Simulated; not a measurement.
# Sn2N8Cu6Ni, a composed functional: a self-consistent calculation at fixed positions

Program: an electronic-structure code (development build), plane waves with its own PAW datasets. The cell is a crystal's, with a point defect. It was generated, and needn't be a real material.

## Input

Lengths are in Å, energies in eV and positions fractional. Keys for the starting density, mixing and convergence are left out.

```yaml
crystal:
  lattice:
    - [-2.31136, 2.422497, 4.783985]
    - [4.745585, 0.063662, 0.030222]
    - [2.438685, 7.270238, -4.720388]
  atoms:
    - { symbol: Sn, position: [0.256436, 0.495018, 0.253549] }
    - { symbol: Sn, position: [0.743176, 0.497454, 0.751899] }
    - { symbol: "N", position: [0.342409, 0.398825, 0.059242] }
    - { symbol: "N", position: [0.828047, 0.401551, 0.544544] }
    - { symbol: "N", position: [0.160285, 0.111167, 0.439086] }
    - { symbol: "N", position: [0.663295, 0.126648, 0.938623] }
    - { symbol: "N", position: [0.077255, 0.883459, 0.802645] }
    - { symbol: "N", position: [0.573867, 0.874381, 0.302199] }
    - { symbol: "N", position: [0.422744, 0.591614, 0.694871] }
    - { symbol: "N", position: [0.918795, 0.60257, 0.197376] }
    - { symbol: Cu, position: [0.124969, 0.259106, 0.62603] }
    - { symbol: Cu, position: [0.63981, 0.250574, 0.134238] }
    - { symbol: Cu, position: [0.380356, 0.759199, 0.869188] }
    - { symbol: Cu, position: [0.876753, 0.759279, 0.376325] }
    - { symbol: Cu, position: [0.001305, 0.996151, 0.005294] }
    - { symbol: Cu, position: [0.499088, 0.00484, 0.493663] }
    - { symbol: Ni, position: [0.276311, 0.999054, 0.220098] }
kpoints:
  mp_grid: { grid: [4, 4, 2], shift: [0.5, 0.5, 0.0] }
magnetization:
  spin_polarized: false
scf:
  occupations: { method: fermi_dirac }
  lower_state_search: "off"
hamiltonian:
  pseudopotentials: { kind: paw }
  xc:
    exchange: { pbe: { weight: 1.0, kappa: 1.191, mu: 0.1808 } }
    correlation: lyp
basis:
  ecutwfc: 420
```

## Result

- Free energy: -60525.2338 eV per cell, -3560.3079 eV per atom (its zero depends on the PAW datasets)
- Energy extrapolated to zero smearing: -60525.0237 eV per cell
- Valence electrons: 200
- k-points at the start of the run: 16
- Spin: not polarised

Electrons near each atom are the smooth valence density's integral over a sphere (radii in Å: Sn 1.40, N 1.02, Cu 1.40, Ni 1.38). The spheres may overlap, only waves up to 11 Å⁻¹ are summed, and the values aren't ionic charges.

| Atom | Electrons |
|---|---|
| Sn 1 | 12.76 |
| Sn 2 | 12.54 |
| N 3 | 4.77 |
| N 4 | 4.70 |
| N 5 | 4.75 |
| N 6 | 4.74 |
| N 7 | 4.68 |
| N 8 | 4.84 |
| N 9 | 4.77 |
| N 10 | 4.75 |
| Cu 11 | 18.83 |
| Cu 12 | 19.18 |
| Cu 13 | 18.78 |
| Cu 14 | 19.11 |
| Cu 15 | 18.51 |
| Cu 16 | 18.45 |
| Ni 17 | 18.47 |

Long-wave Fourier components of the smooth valence density, as its integral over the cell times exp(-iG·r), in electrons:

| h k l | d, Å | Re | Im |
|---|---|---|---|
| 0 0 1 | 8.600 | 1.63 | -18.7 |
| 1 0 0 | 5.358 | -3.09 | -14.7 |
| 1 0 -1 | 4.783 | -2.97 | -3.49 |
| 1 0 1 | 4.345 | -1.79 | -0.43 |
| 0 0 2 | 4.300 | -5.66 | -4.08 |
| 0 1 0 | 4.271 | 27.3 | -0.55 |
| 1 -1 -1 | 4.229 | 25.4 | -5.82 |
| 0 1 1 | 4.216 | 2.76 | -16.0 |
| 1 -1 0 | 4.114 | -2.50 | -15.1 |
| 1 0 -2 | 3.543 | 9.92 | 15.5 |
| 1 -1 -2 | 3.541 | 6.84 | 12.2 |
| 0 1 -1 | 3.526 | 4.34 | 16.5 |
| 0 1 2 | 3.435 | -25.5 | -1.57 |
| 1 -1 1 | 3.346 | -26.6 | -0.10 |

This state isn't known to be the ground state.
